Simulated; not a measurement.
# Fe4Si2O8, LDA +U: a self-consistent calculation at fixed positions

Program: an electronic-structure code (development build), plane waves with its own PAW datasets. The cell matches entry 9005823 of the Crystallography Open Database, at 1.034 times its volume per atom.

## Input

Lengths are in Å, energies in eV and positions fractional. Keys for the starting density, mixing and convergence are left out.

```yaml
crystal:
  lattice:
    - [0.0, 4.17149675, 4.17149675]
    - [4.17149675, 0.0, 4.17149675]
    - [4.17149675, 4.17149675, 0.0]
  atoms:
    - { symbol: Fe, position: [0.625, 0.625, 0.625], spin: 4.0 }
    - { symbol: Fe, position: [0.125, 0.625, 0.625], spin: 4.0 }
    - { symbol: Fe, position: [0.625, 0.625, 0.125], spin: -4.0 }
    - { symbol: Fe, position: [0.625, 0.125, 0.625], spin: -4.0 }
    - { symbol: Si, position: [0.0, 0.0, 0.0] }
    - { symbol: Si, position: [0.25, 0.25, 0.25] }
    - { symbol: O, position: [0.3658, 0.3658, 0.3658] }
    - { symbol: O, position: [0.3474, 0.8842, 0.8842] }
    - { symbol: O, position: [0.3658, 0.3658, 0.9026] }
    - { symbol: O, position: [0.8842, 0.3474, 0.8842] }
    - { symbol: O, position: [0.9026, 0.3658, 0.3658] }
    - { symbol: O, position: [0.8842, 0.8842, 0.8842] }
    - { symbol: O, position: [0.3658, 0.9026, 0.3658] }
    - { symbol: O, position: [0.8842, 0.8842, 0.3474] }
kpoints:
  mp_grid: { grid: [4, 4, 4], shift: [0.0, 0.0, 0.0] }
magnetization:
  spin_polarized: true
scf:
  occupations: { method: gaussian, width: 0.0832 }
  lower_state_search: "off"
hamiltonian:
  pseudopotentials: { kind: paw }
  xc: lda
  hubbard:
    projectors: all-electron-ortho-atomic
    sites: [{ species: Fe, l: d, u_eff: 5.57 }]
basis:
  ecutwfc: 420
```

## Result

- Free energy: -23336.3009 eV per cell, -1666.8786 eV per atom (its zero depends on the PAW datasets)
- Energy extrapolated to zero smearing: -23336.3009 eV per cell
- Valence electrons: 120
- k-points at the start of the run: 18
- Spin: collinear
- Total spin moment of the cell: about 0.0 μB

Electrons near each atom are the smooth valence density's integral over a sphere (radii in Å: Fe 1.40, Si 1.40, O 0.95). The spheres may overlap, only waves up to 11 Å⁻¹ are summed, and the values aren't ionic charges. The spin moments are the program's own, from other spheres that don't overlap.

| Atom | Electrons | Spin moment, μB |
|---|---|---|
| Fe 1 | 15.34 | 3.48 |
| Fe 2 | 15.34 | 3.48 |
| Fe 3 | 15.34 | -3.48 |
| Fe 4 | 15.34 | -3.48 |
| Si 5 | 6.44 | 0.00 |
| Si 6 | 6.44 | 0.00 |
| O 7 | 5.79 | -0.03 |
| O 8 | 5.79 | -0.03 |
| O 9 | 5.79 | 0.03 |
| O 10 | 5.79 | 0.03 |
| O 11 | 5.79 | -0.03 |
| O 12 | 5.79 | -0.03 |
| O 13 | 5.79 | 0.03 |
| O 14 | 5.79 | 0.03 |

Long-wave Fourier components of the smooth valence density, as its integral over the cell times exp(-iG·r), in electrons:

| h k l | d, Å | Re | Im |
|---|---|---|---|
| 0 0 1 | 4.817 | -14.4 | 14.4 |
| 0 1 0 | 4.817 | -14.4 | 14.4 |
| 1 0 0 | 4.817 | -14.4 | 14.4 |
| 1 1 1 | 4.817 | -14.4 | -14.4 |
| 0 1 -1 | 2.950 | 2.31 | 0.00 |
| 1 0 -1 | 2.950 | 2.32 | 0.00 |
| 1 1 2 | 2.950 | 2.32 | 0.00 |
| 1 2 1 | 2.950 | 2.32 | 0.00 |
| 1 -1 0 | 2.950 | 2.32 | 0.00 |
| 2 1 1 | 2.950 | 2.31 | 0.00 |
| 0 1 2 | 2.515 | 15.4 | 15.4 |
| 0 2 1 | 2.515 | 15.4 | 15.4 |
| 1 0 2 | 2.515 | 15.4 | 15.4 |
| 1 1 -1 | 2.515 | 15.4 | -15.4 |

This state isn't known to be the ground state.
